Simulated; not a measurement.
# Mg4Ce4, a composed functional: a self-consistent calculation at fixed positions

Program: an electronic-structure code (development build), plane waves with its own PAW datasets. The cell is disordered. It was generated, and needn't be a real material.

## Input

Lengths are in Å, energies in eV and positions fractional. Keys for the starting density, mixing and convergence are left out.

```yaml
crystal:
  lattice:
    - [5.53258, 1.612378, -1.182353]
    - [0.935818, 8.158457, 1.228818]
    - [0.868004, -0.271912, 5.922516]
  atoms:
    - { symbol: Mg, position: [0.863966, 0.066019, 0.901203] }
    - { symbol: Mg, position: [0.701761, 0.130648, 0.328703] }
    - { symbol: Mg, position: [0.58002, 0.439759, 0.529279] }
    - { symbol: Mg, position: [0.660931, 0.827103, 0.810888] }
    - { symbol: Ce, position: [0.951441, 0.407569, 0.96984] }
    - { symbol: Ce, position: [0.203585, 0.160061, 0.534348] }
    - { symbol: Ce, position: [0.824694, 0.718717, 0.349946] }
    - { symbol: Ce, position: [0.327863, 0.652617, 0.034403] }
kpoints:
  mp_grid: { grid: [4, 3, 3], shift: [0.5, 0.5, 0.0] }
magnetization:
  spin_polarized: false
scf:
  occupations: { method: fermi_dirac }
  lower_state_search: "off"
hamiltonian:
  pseudopotentials: { kind: paw }
  xc: { exchange: { rpbe: 0.22, pbe: 0.78 }, correlation: pbe }
basis:
  ecutwfc: 420
```

## Result

- Free energy: -34004.7570 eV per cell, -4250.5946 eV per atom (its zero depends on the PAW datasets)
- Energy extrapolated to zero smearing: -34004.1259 eV per cell
- Valence electrons: 88
- k-points at the start of the run: 18
- Spin: not polarised

Electrons near each atom are the smooth valence density's integral over a sphere (radii in Å: Mg 1.40, Ce 1.40). The spheres may overlap, only waves up to 11 Å⁻¹ are summed, and the values aren't ionic charges.

| Atom | Electrons |
|---|---|
| Mg 1 | 8.93 |
| Mg 2 | 8.94 |
| Mg 3 | 8.89 |
| Mg 4 | 9.02 |
| Ce 5 | 9.36 |
| Ce 6 | 9.30 |
| Ce 7 | 9.33 |
| Ce 8 | 9.34 |

Long-wave Fourier components of the smooth valence density, as its integral over the cell times exp(-iG·r), in electrons:

| h k l | d, Å | Re | Im |
|---|---|---|---|
| 0 1 0 | 7.699 | -0.37 | -1.61 |
| 0 0 1 | 5.904 | 1.21 | 1.59 |
| 1 1 0 | 5.486 | 1.24 | -0.40 |
| 1 0 0 | 5.478 | 1.45 | 21.1 |
| 0 1 1 | 5.077 | -1.44 | 14.0 |
| 0 1 -1 | 4.372 | -0.25 | 6.23 |
| 1 0 -1 | 4.290 | 9.45 | -0.84 |
| 1 1 -1 | 4.049 | -5.00 | 2.89 |
| 1 1 1 | 3.990 | 12.1 | -3.30 |
| 1 2 0 | 3.867 | -5.67 | -1.52 |
| 1 -1 0 | 3.858 | 6.32 | 13.4 |
| 0 2 0 | 3.850 | -2.18 | -10.2 |
| 1 0 1 | 3.788 | 10.6 | -1.13 |
| 1 -1 -1 | 3.505 | -5.98 | 13.6 |

This state isn't known to be the ground state.
